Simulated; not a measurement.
# Fe2K2S4, r2SCAN +U: a self-consistent calculation at fixed positions

Program: an electronic-structure code (development build), plane waves with its own PAW datasets. The cell matches entry 1008338 of the Crystallography Open Database, at 0.983 times its volume per atom.

## Input

Lengths are in Å, energies in eV and positions fractional. Keys for the starting density, mixing and convergence are left out.

```yaml
crystal:
  lattice:
    - [3.52199627, 5.61958269, 0.0]
    - [3.52199627, -5.61958269, 0.0]
    - [2.11291934, 0.0, -4.92982031]
  atoms:
    - { symbol: Fe, position: [0.99668, 0.00332, 0.75] }
    - { symbol: Fe, position: [0.00332, 0.99668, 0.25] }
    - { symbol: K, position: [0.3572, 0.6428, 0.75] }
    - { symbol: K, position: [0.6428, 0.3572, 0.25] }
    - { symbol: S, position: [0.3058, 0.0862, 0.8932] }
    - { symbol: S, position: [0.9138, 0.6942, 0.6068] }
    - { symbol: S, position: [0.6942, 0.9138, 0.1068] }
    - { symbol: S, position: [0.0862, 0.3058, 0.3932] }
kpoints:
  mp_grid: { grid: [3, 3, 4], shift: [0.5, 0.5, 0.5] }
magnetization:
  spin_polarized: true
scf:
  occupations: { method: fermi_dirac }
hamiltonian:
  pseudopotentials: { kind: paw }
  xc: r2scan
  hubbard:
    projectors: all-electron-ortho-atomic
    sites: [{ species: Fe, l: d, u_eff: 5.24 }]
basis:
  ecutwfc: 500
```

## Result

- Free energy: -15682.9878 eV per cell, -1960.3735 eV per atom (its zero depends on the PAW datasets)
- Energy extrapolated to zero smearing: -15682.9878 eV per cell
- Valence electrons: 74
- k-points at the start of the run: 18 (the crystal's symmetry wasn't imposed)
- Spin: collinear
- Total spin moment of the cell: about 0.0 μB

Electrons near each atom are the smooth valence density's integral over a sphere (radii in Å: Fe 1.40, K 1.40, S 1.32). The spheres may overlap, only waves up to 11 Å⁻¹ are summed, and the values aren't ionic charges. The spin moments are the program's own, from other spheres that don't overlap.

| Atom | Electrons | Spin moment, μB |
|---|---|---|
| Fe 1 | 15.81 | 3.63 |
| Fe 2 | 15.81 | -3.64 |
| K 3 | 7.82 | 0.00 |
| K 4 | 7.82 | 0.00 |
| S 5 | 5.48 | 0.01 |
| S 6 | 5.48 | 0.01 |
| S 7 | 5.48 | -0.01 |
| S 8 | 5.48 | -0.01 |

Long-wave Fourier components of the smooth valence density, as its integral over the cell times exp(-iG·r), in electrons:

| h k l | d, Å | Re | Im |
|---|---|---|---|
| 1 -1 0 | 5.620 | 28.8 | 0.00 |
| 0 1 0 | 5.610 | 24.2 | 0.00 |
| 1 0 0 | 5.610 | 24.2 | 0.00 |
| 0 1 1 | 4.553 | -3.96 | 0.00 |
| 1 0 1 | 4.553 | 3.96 | 0.00 |
| 1 -1 1 | 3.706 | -3.79 | 0.00 |
| 1 -1 -1 | 3.706 | 3.79 | 0.00 |
| 1 -2 0 | 3.243 | 31.0 | 0.00 |
| 2 -1 0 | 3.243 | 31.0 | 0.00 |
| 1 1 0 | 3.237 | 24.9 | 0.00 |
| 0 1 -1 | 3.201 | 15.0 | 0.00 |
| 1 0 -1 | 3.201 | -15.0 | 0.00 |
| 1 -2 -1 | 2.994 | 1.98 | 0.00 |
| 2 -1 1 | 2.994 | -1.98 | 0.00 |

This state isn't known to be the ground state.
